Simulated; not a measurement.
# Yb2Te2, PBE +U: a self-consistent calculation at fixed positions

Program: an electronic-structure code (development build), plane waves with its own PAW datasets. The cell matches entry 9008775 of the Crystallography Open Database, at 1.044 times its volume per atom.

## Input

Lengths are in Å, energies in eV and positions fractional. Keys for the starting density, mixing and convergence are left out.

```yaml
crystal:
  lattice:
    - [3.22259999, 6.44519997, 3.22259999]
    - [3.22259999, 0.0, 3.22259999]
    - [-3.22259999, 0.0, 3.22259999]
  atoms:
    - { symbol: Yb, position: [0.0, 0.0, 0.0] }
    - { symbol: Yb, position: [0.5, 0.0, 0.5] }
    - { symbol: Te, position: [0.0, 0.5, 0.5] }
    - { symbol: Te, position: [0.5, 0.5, 0.0] }
kpoints:
  mp_grid: { grid: [3, 5, 4], shift: [0.5, 0.5, 0.5] }
magnetization:
  spin_polarized: true
scf:
  occupations: { method: fermi_dirac, width: 0.0449 }
hamiltonian:
  pseudopotentials: { kind: paw }
  xc: pbe
  hubbard:
    projectors: all-electron-ortho-atomic
    sites: [{ species: Yb, l: f, u_eff: 3.7 }]
basis:
  ecutwfc: 420
```

## Result

- Free energy: -41555.7206 eV per cell, -10388.9301 eV per atom (its zero depends on the PAW datasets)
- Energy extrapolated to zero smearing: -41555.7206 eV per cell
- Valence electrons: 80
- k-points at the start of the run: 16
- Spin: collinear, with every site's spin moment under 0.01 μB

Electrons near each atom are the smooth valence density's integral over a sphere (radii in Å: Yb 1.40, Te 1.40). The spheres may overlap, only waves up to 11 Å⁻¹ are summed, and the values aren't ionic charges.

| Atom | Electrons |
|---|---|
| Yb 1 | 22.02 |
| Yb 2 | 22.02 |
| Te 3 | 14.23 |
| Te 4 | 14.23 |

Long-wave Fourier components of the smooth valence density, as its integral over the cell times exp(-iG·r), in electrons:

| h k l | d, Å | Re | Im |
|---|---|---|---|
| 1 0 -1 | 3.721 | 14.5 | 0.00 |
| 2 1 0 | 3.721 | 14.5 | 0.00 |
| 0 1 0 | 3.721 | 14.5 | 0.00 |
| 1 0 1 | 3.721 | 14.5 | 0.00 |
| 1 1 1 | 3.223 | 54.4 | 0.00 |
| 1 1 -1 | 3.223 | 54.4 | 0.00 |
| 2 0 0 | 3.223 | 54.4 | 0.00 |
| 0 0 2 | 2.279 | 41.3 | 0.00 |
| 2 2 0 | 2.279 | 41.3 | 0.00 |
| 3 1 -1 | 2.279 | 41.3 | 0.00 |
| 1 -1 1 | 2.279 | 41.3 | 0.00 |
| 1 -1 -1 | 2.279 | 41.3 | 0.00 |
| 3 1 1 | 2.279 | 41.3 | 0.00 |
| 2 1 -2 | 1.943 | 12.0 | 0.00 |

This state isn't known to be the ground state.
